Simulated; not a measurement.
# Pt3Zn3Ba2O4, revPBE: a self-consistent calculation at fixed positions

Program: an electronic-structure code (development build), plane waves with its own PAW datasets. The cell is a stack of two films. It was generated, and needn't be a real material.

## Input

Lengths are in Å, energies in eV and positions fractional. Keys for the starting density, mixing and convergence are left out.

```yaml
crystal:
  lattice:
    - [3.723443, 0.046537, 0.003604]
    - [-0.049972, -3.959282, 0.013096]
    - [0.013209, -0.044703, 13.467897]
  atoms:
    - { symbol: Pt, position: [0.607026, 0.011489, 0.078478] }
    - { symbol: Pt, position: [0.593342, 0.484078, 0.223823] }
    - { symbol: Pt, position: [0.600568, 0.984113, 0.376735] }
    - { symbol: Zn, position: [0.106444, 0.500756, 0.066501] }
    - { symbol: Zn, position: [0.055135, 0.99241, 0.217331] }
    - { symbol: Zn, position: [0.124374, 0.536238, 0.381681] }
    - { symbol: Ba, position: [0.457375, 0.767668, 0.594689] }
    - { symbol: Ba, position: [0.955173, 0.249206, 0.846269] }
    - { symbol: O, position: [0.918937, 0.224319, 0.525308] }
    - { symbol: O, position: [0.4646, 0.75901, 0.778581] }
    - { symbol: O, position: [0.879537, 0.256445, 0.638884] }
    - { symbol: O, position: [0.449373, 0.743378, 0.904775] }
kpoints:
  mp_grid: { grid: [5, 5, 2], shift: [0.5, 0.5, 0.5] }
magnetization:
  spin_polarized: false
scf:
  occupations: { method: fermi_dirac }
  lower_state_search: "off"
hamiltonian:
  pseudopotentials: { kind: paw }
  xc: revpbe
basis:
  ecutwfc: 420
```

## Result

- Free energy: -61755.5552 eV per cell, -5146.2963 eV per atom (its zero depends on the PAW datasets)
- Energy extrapolated to zero smearing: -61755.5254 eV per cell
- Valence electrons: 134
- k-points at the start of the run: 25
- Spin: not polarised

Electrons near each atom are the smooth valence density's integral over a sphere (radii in Å: Pt 1.40, Zn 1.40, Ba 1.40, O 0.95). The spheres may overlap, only waves up to 11 Å⁻¹ are summed, and the values aren't ionic charges.

| Atom | Electrons |
|---|---|
| Pt 1 | 16.96 |
| Pt 2 | 16.99 |
| Pt 3 | 16.92 |
| Zn 4 | 11.22 |
| Zn 5 | 11.42 |
| Zn 6 | 11.28 |
| Ba 7 | 7.47 |
| Ba 8 | 7.40 |
| O 9 | 5.57 |
| O 10 | 5.53 |
| O 11 | 5.62 |
| O 12 | 5.46 |

Long-wave Fourier components of the smooth valence density, as its integral over the cell times exp(-iG·r), in electrons:

| h k l | d, Å | Re | Im |
|---|---|---|---|
| 0 0 1 | 13.468 | 4.12 | -34.4 |
| 0 0 2 | 6.734 | -6.54 | -4.16 |
| 0 0 3 | 4.489 | -0.62 | -8.51 |
| 0 1 0 | 3.958 | 5.28 | 1.86 |
| 0 1 1 | 3.804 | -1.86 | 1.50 |
| 0 1 -1 | 3.791 | -0.36 | 3.85 |
| 1 0 0 | 3.723 | -10.1 | 10.4 |
| 1 0 1 | 3.590 | 0.19 | 0.96 |
| 1 0 -1 | 3.586 | -9.03 | -5.95 |
| 0 1 2 | 3.422 | -4.61 | -3.10 |
| 0 1 -2 | 3.402 | 12.4 | -2.42 |
| 0 0 4 | 3.367 | -17.5 | -10.6 |
| 1 0 2 | 3.261 | 10.4 | -6.20 |
| 1 0 -2 | 3.255 | -1.14 | 1.80 |

This state isn't known to be the ground state.
